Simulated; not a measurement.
# S8Au2Sb2, r2SCAN: a self-consistent calculation at fixed positions

Program: an electronic-structure code (development build), plane waves with its own PAW datasets. The cell is a known structure type with other elements put in, then strained and with its atoms displaced. It was generated, and needn't be a real material.

## Input

Lengths are in Å, energies in eV and positions fractional. Keys for the starting density, mixing and convergence are left out.

```yaml
crystal:
  lattice:
    - [5.911792, -0.131961, -0.069002]
    - [1.144973, 7.053302, 0.039485]
    - [0.211591, 1.729539, 7.933906]
  atoms:
    - { symbol: S, position: [0.413322, 0.240848, 0.370134] }
    - { symbol: S, position: [0.586117, 0.748332, 0.633287] }
    - { symbol: S, position: [0.032142, 0.017377, 0.700898] }
    - { symbol: S, position: [0.94391, 0.971829, 0.290892] }
    - { symbol: S, position: [0.170402, 0.519615, 0.67488] }
    - { symbol: S, position: [0.833638, 0.4746, 0.33192] }
    - { symbol: Au, position: [0.014657, 0.00061, 0.995442] }
    - { symbol: Au, position: [0.513755, 0.50643, 0.500578] }
    - { symbol: S, position: [0.721216, 0.299324, 0.974398] }
    - { symbol: S, position: [0.279077, 0.716882, 0.013772] }
    - { symbol: Sb, position: [0.733276, 0.247605, 0.234414] }
    - { symbol: Sb, position: [0.273021, 0.752617, 0.765453] }
kpoints:
  mp_grid: { grid: [3, 3, 3], shift: [0.5, 0.5, 0.0] }
magnetization:
  spin_polarized: false
scf:
  occupations: { method: fermi_dirac }
  lower_state_search: "off"
hamiltonian:
  pseudopotentials: { kind: paw }
  xc: r2scan
basis:
  ecutwfc: 500
```

## Result

- Free energy: -46565.9516 eV per cell, -3880.4960 eV per atom (its zero depends on the PAW datasets)
- Energy extrapolated to zero smearing: -46565.9478 eV per cell
- Valence electrons: 116
- k-points at the start of the run: 14
- Spin: not polarised

Electrons near each atom are the smooth valence density's integral over a sphere (radii in Å: S 1.32, Au 1.40, Sb 1.40). The spheres may overlap, only waves up to 11 Å⁻¹ are summed, and the values aren't ionic charges.

| Atom | Electrons |
|---|---|
| S 1 | 5.44 |
| S 2 | 5.60 |
| S 3 | 5.51 |
| S 4 | 5.54 |
| S 5 | 5.53 |
| S 6 | 5.62 |
| Au 7 | 17.94 |
| Au 8 | 17.95 |
| S 9 | 5.58 |
| S 10 | 5.80 |
| Sb 11 | 14.20 |
| Sb 12 | 14.36 |

Long-wave Fourier components of the smooth valence density, as its integral over the cell times exp(-iG·r), in electrons:

| h k l | d, Å | Re | Im |
|---|---|---|---|
| 0 0 1 | 7.923 | -2.11 | 1.06 |
| 0 1 0 | 6.903 | -1.99 | 0.91 |
| 0 1 1 | 5.887 | 1.34 | -0.57 |
| 1 0 0 | 5.856 | 0.85 | 0.60 |
| 1 1 0 | 4.808 | 62.3 | -3.64 |
| 1 0 -1 | 4.757 | 1.91 | -2.82 |
| 0 1 -1 | 4.715 | 58.1 | -0.35 |
| 1 0 1 | 4.662 | 56.6 | -2.99 |
| 1 1 1 | 4.384 | 17.3 | 1.17 |
| 1 -1 0 | 4.187 | 7.09 | -1.56 |
| 0 0 2 | 3.961 | 3.54 | 1.10 |
| 1 -1 -1 | 3.953 | -0.30 | -1.33 |
| 1 1 -1 | 3.883 | 6.90 | -0.91 |
| 0 1 2 | 3.818 | 1.12 | 0.79 |

This state isn't known to be the ground state.
